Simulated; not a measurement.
# CeN, PBE: a self-consistent calculation at fixed positions

Program: an electronic-structure code (development build), plane waves with its own PAW datasets. The cell matches entry 9008612 of the Crystallography Open Database, at 0.974 times its volume per atom.

## Input

Lengths are in Å, energies in eV and positions fractional. Keys for the starting density, mixing and convergence are left out.

```yaml
crystal:
  lattice:
    - [0.0, 2.483141, 2.483141]
    - [2.483141, 0.0, 2.483141]
    - [2.483141, 2.483141, 0.0]
  atoms:
    - { symbol: Ce, position: [0.0, 0.0, 0.0] }
    - { symbol: "N", position: [0.5, 0.5, 0.5] }
kpoints:
  mp_grid: { grid: [6, 6, 6], shift: [0.0, 0.0, 0.0] }
magnetization:
  spin_polarized: false
scf:
  occupations: { method: fermi_dirac }
  lower_state_search: "off"
hamiltonian:
  pseudopotentials: { kind: paw }
  xc: pbe
basis:
  ecutwfc: 420
```

## Result

- Free energy: -6962.5402 eV per cell, -3481.2701 eV per atom (its zero depends on the PAW datasets)
- Energy extrapolated to zero smearing: -6962.5048 eV per cell
- Valence electrons: 17
- k-points at the start of the run: 16
- Spin: not polarised

Electrons near each atom are the smooth valence density's integral over a sphere (radii in Å: Ce 1.40, N 1.02). The spheres may overlap, only waves up to 11 Å⁻¹ are summed, and the values aren't ionic charges.

| Atom | Electrons |
|---|---|
| Ce 1 | 9.52 |
| N 2 | 4.84 |

Long-wave Fourier components of the smooth valence density, as its integral over the cell times exp(-iG·r), in electrons:

| h k l | d, Å | Re | Im |
|---|---|---|---|
| 0 0 1 | 2.867 | 0.86 | 0.00 |
| 0 1 0 | 2.867 | 0.86 | 0.00 |
| 1 0 0 | 2.867 | 0.86 | 0.00 |
| 1 1 1 | 2.867 | 0.86 | 0.00 |
| 0 1 1 | 2.483 | 5.96 | 0.00 |
| 1 0 1 | 2.483 | 5.96 | 0.00 |
| 1 1 0 | 2.483 | 5.96 | 0.00 |
| 0 1 -1 | 1.756 | 2.14 | 0.00 |
| 1 0 -1 | 1.756 | 2.14 | 0.00 |
| 1 1 2 | 1.756 | 2.14 | 0.00 |
| 1 -1 0 | 1.756 | 2.14 | 0.00 |
| 1 2 1 | 1.756 | 2.14 | 0.00 |
| 2 1 1 | 1.756 | 2.14 | 0.00 |
| 0 1 2 | 1.497 | -1.20 | 0.00 |

This state isn't known to be the ground state.
